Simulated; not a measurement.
# MnBi2Te4, PBE +U: a self-consistent calculation at fixed positions

Program: an electronic-structure code (development build), plane waves with its own PAW datasets. The cell is disordered. It was generated, and needn't be a real material.

## Input

Lengths are in Å, energies in eV and positions fractional. Keys for the starting density, mixing and convergence are left out.

```yaml
crystal:
  lattice:
    - [6.365554, -1.142205, 0.240377]
    - [0.140085, 5.969997, 1.122919]
    - [0.498506, -0.892621, 6.260251]
  atoms:
    - { symbol: Mn, position: [0.35364, 0.364595, 0.310535] }
    - { symbol: Bi, position: [0.446373, 0.214453, 0.819701] }
    - { symbol: Bi, position: [0.84134, 0.984364, 0.551424] }
    - { symbol: Te, position: [0.349521, 0.708791, 0.680321] }
    - { symbol: Te, position: [0.676853, 0.827933, 0.071642] }
    - { symbol: Te, position: [0.922235, 0.40524, 0.933254] }
    - { symbol: Te, position: [0.165744, 0.813212, 0.164592] }
kpoints:
  mp_grid: { grid: [3, 3, 3], shift: [0.5, 0.0, 0.5] }
magnetization:
  spin_polarized: false
scf:
  occupations: { method: methfessel_paxton, width: 0.0613 }
hamiltonian:
  pseudopotentials: { kind: paw }
  xc: pbe
  hubbard:
    projectors: all-electron-ortho-atomic
    sites: [{ species: Mn, l: d, u_eff: 1.13 }]
basis:
  ecutwfc: 420
```

## Result

- Free energy: -56604.6715 eV per cell, -8086.3816 eV per atom (its zero depends on the PAW datasets)
- Energy extrapolated to zero smearing: -56604.6718 eV per cell
- Valence electrons: 109
- k-points at the start of the run: 14
- Spin: not polarised

Electrons near each atom are the smooth valence density's integral over a sphere (radii in Å: Mn 1.40, Bi 1.40, Te 1.40). The spheres may overlap, only waves up to 11 Å⁻¹ are summed, and the values aren't ionic charges.

| Atom | Electrons |
|---|---|
| Mn 1 | 13.72 |
| Bi 2 | 12.67 |
| Bi 3 | 12.62 |
| Te 4 | 13.94 |
| Te 5 | 13.91 |
| Te 6 | 13.91 |
| Te 7 | 13.93 |

Eigenvalues of the Hubbard occupation matrices (for one spin):

- Mn 1 3d: 0.11 0.18 0.79 0.92 0.94

Long-wave Fourier components of the smooth valence density, as its integral over the cell times exp(-iG·r), in electrons:

| h k l | d, Å | Re | Im |
|---|---|---|---|
| 1 0 0 | 6.335 | -8.27 | -8.63 |
| 0 0 1 | 6.268 | 14.7 | 3.08 |
| 0 1 0 | 6.000 | 3.06 | 9.24 |
| 1 0 1 | 4.824 | -2.51 | 1.84 |
| 1 -1 0 | 4.729 | 0.18 | 9.74 |
| 0 1 1 | 4.487 | 0.59 | 1.80 |
| 0 1 -1 | 4.195 | -12.8 | 2.38 |
| 1 0 -1 | 4.160 | 10.4 | 12.4 |
| 1 1 0 | 4.059 | 2.19 | 16.8 |
| 1 -1 1 | 3.883 | -19.4 | -26.8 |
| 1 -1 -1 | 3.676 | -9.12 | 5.36 |
| 1 1 1 | 3.647 | -9.17 | -13.3 |
| 1 1 -1 | 3.208 | -25.7 | -15.0 |
| 2 0 0 | 3.167 | -8.11 | 24.1 |

This state isn't known to be the ground state.
